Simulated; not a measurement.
# S4Tl3Ta, r2SCAN: a self-consistent calculation at fixed positions

Program: an electronic-structure code (development build), plane waves with its own PAW datasets. The cell is a known structure type with other elements put in, at an estimated volume, with no exact symmetry. It was generated, and needn't be a real material.

## Input

Lengths are in Å, energies in eV and positions fractional. Keys for the starting density, mixing and convergence are left out.

```yaml
crystal:
  lattice:
    - [-3.87507082, 3.93187842, 3.94801465]
    - [3.85580647, -3.83210373, 3.82897463]
    - [3.85068084, 3.80771374, -3.84823897]
  atoms:
    - { symbol: S, position: [0.400109, 0.362348, 0.328263] }
    - { symbol: S, position: [0.569168, 0.97906, 0.944342] }
    - { symbol: S, position: [0.102277, 0.090019, 0.735136] }
    - { symbol: S, position: [0.999496, 0.622956, 0.943205] }
    - { symbol: Tl, position: [0.998868, 0.512659, 0.51215] }
    - { symbol: Tl, position: [0.49698, 0.980801, 0.490276] }
    - { symbol: Tl, position: [0.558683, 0.573118, 0.026877] }
    - { symbol: Ta, position: [0.922475, 0.918537, 0.944122] }
kpoints:
  mp_grid: { grid: [3, 4, 4], shift: [0.5, 0.0, 0.5] }
magnetization:
  spin_polarized: false
scf:
  occupations: { method: fermi_dirac }
  lower_state_search: "off"
hamiltonian:
  pseudopotentials: { kind: paw }
  xc: r2scan
basis:
  ecutwfc: 500
```

## Result

- Free energy: -47945.4961 eV per cell, -5993.1870 eV per atom (its zero depends on the PAW datasets)
- Energy extrapolated to zero smearing: -47945.4875 eV per cell
- Valence electrons: 76
- k-points at the start of the run: 24
- Spin: not polarised

Electrons near each atom are the smooth valence density's integral over a sphere (radii in Å: S 1.32, Tl 1.40, Ta 1.40). The spheres may overlap, only waves up to 11 Å⁻¹ are summed, and the values aren't ionic charges.

| Atom | Electrons |
|---|---|
| S 1 | 5.06 |
| S 2 | 5.23 |
| S 3 | 5.20 |
| S 4 | 5.47 |
| Tl 5 | 11.17 |
| Tl 6 | 11.15 |
| Tl 7 | 11.19 |
| Ta 8 | 11.02 |

Long-wave Fourier components of the smooth valence density, as the integral over the cell of the density times exp(-iG·r), in electrons:

| h k l | d, Å | Re | Im |
|---|---|---|---|
| 1 0 0 | 5.556 | -0.49 | 4.71 |
| 1 0 -1 | 5.487 | 2.06 | -1.77 |
| 1 -1 0 | 5.477 | 1.74 | -1.41 |
| 0 1 0 | 5.460 | 1.69 | 9.34 |
| 0 0 1 | 5.443 | 5.16 | 5.60 |
| 0 1 -1 | 5.415 | 4.51 | 2.37 |
| 1 1 -1 | 3.888 | 19.1 | 3.32 |
| 1 -1 1 | 3.869 | 25.8 | 0.06 |
| 1 -1 -1 | 3.853 | 25.7 | 0.44 |
| 2 0 -1 | 3.203 | -4.96 | -5.47 |
| 2 -1 0 | 3.196 | -1.92 | -3.89 |
| 1 1 0 | 3.186 | -9.51 | 3.05 |
| 2 -1 -1 | 3.178 | -2.52 | -4.10 |
| 1 0 1 | 3.177 | -0.80 | 16.8 |

This state isn't known to be the ground state.
